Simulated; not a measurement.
# As8Nd4, r2SCAN: a self-consistent calculation at fixed positions

Program: an electronic-structure code (development build), plane waves with its own PAW datasets. The cell is a slab in vacuum. It was generated, and needn't be a real material.

## Input

Lengths are in Å, energies in eV and positions fractional. Keys for the starting density, mixing and convergence are left out.

```yaml
crystal:
  lattice:
    - [4.054739, 0.0, 0.0]
    - [1.140631, -9.882542, 0.0]
    - [0.0, 0.0, 21.91478302]
  atoms:
    - { symbol: As, position: [0.300948, 0.152792, 0.54183856] }
    - { symbol: As, position: [0.220148, 0.319343, 0.39027323] }
    - { symbol: As, position: [0.700255, 0.836556, 0.46767569] }
    - { symbol: As, position: [0.78611, 0.670394, 0.61154699] }
    - { symbol: As, position: [0.836388, 0.442618, 0.45796817] }
    - { symbol: As, position: [0.715504, 0.033928, 0.61213397] }
    - { symbol: As, position: [0.172422, 0.548479, 0.53645561] }
    - { symbol: As, position: [0.332165, 0.939338, 0.38786604] }
    - { symbol: Nd, position: [0.757572, 0.1355, 0.44254126] }
    - { symbol: Nd, position: [0.747753, 0.349769, 0.59927173] }
    - { symbol: Nd, position: [0.230161, 0.838344, 0.56198271] }
    - { symbol: Nd, position: [0.273365, 0.63525, 0.40957169] }
kpoints:
  mp_grid: { grid: [5, 2, 1], shift: [0.0, 0.5, 0.0] }
magnetization:
  spin_polarized: false
scf:
  occupations: { method: fermi_dirac }
hamiltonian:
  pseudopotentials: { kind: paw }
  xc: r2scan
efield:
  axis: 3
  dipole_correction: true
basis:
  ecutwfc: 500
```

## Result

- Free energy: -68294.8992 eV per cell, -5691.2416 eV per atom (its zero depends on the PAW datasets)
- Energy extrapolated to zero smearing: -68294.2191 eV per cell
- Valence electrons: 176
- k-points at the start of the run: 5
- Spin: not polarised

Electrons near each atom are the smooth valence density's integral over a sphere (radii in Å: As 1.40, Nd 1.40). The spheres may overlap, only waves up to 11 Å⁻¹ are summed, and the values aren't ionic charges.

| Atom | Electrons |
|---|---|
| As 1 | 14.16 |
| As 2 | 14.10 |
| As 3 | 14.21 |
| As 4 | 14.10 |
| As 5 | 14.22 |
| As 6 | 14.00 |
| As 7 | 14.18 |
| As 8 | 14.00 |
| Nd 9 | 11.54 |
| Nd 10 | 11.49 |
| Nd 11 | 11.62 |
| Nd 12 | 11.53 |

Long-wave Fourier components of the smooth valence density, as its integral over the cell times exp(-iG·r), in electrons:

| h k l | d, Å | Re | Im |
|---|---|---|---|
| 0 0 1 | 21.915 | -152 | 1.48 |
| 0 0 2 | 10.957 | 90.0 | -1.80 |
| 0 1 0 | 9.883 | 2.38 | 2.20 |
| 0 1 1 | 9.009 | -5.14 | -1.42 |
| 0 1 -1 | 9.009 | 3.51 | -2.72 |
| 0 1 2 | 7.339 | 3.40 | 0.34 |
| 0 1 -2 | 7.339 | -9.12 | 3.19 |
| 0 0 3 | 7.305 | -19.0 | 0.65 |
| 0 1 3 | 5.874 | 1.53 | 0.72 |
| 0 1 -3 | 5.874 | 11.1 | -3.72 |
| 0 0 4 | 5.479 | -33.3 | 1.31 |
| 0 2 0 | 4.941 | 5.11 | 1.58 |
| 0 2 1 | 4.820 | 9.60 | -0.93 |
| 0 2 -1 | 4.820 | -18.6 | -0.82 |

This state isn't known to be the ground state.
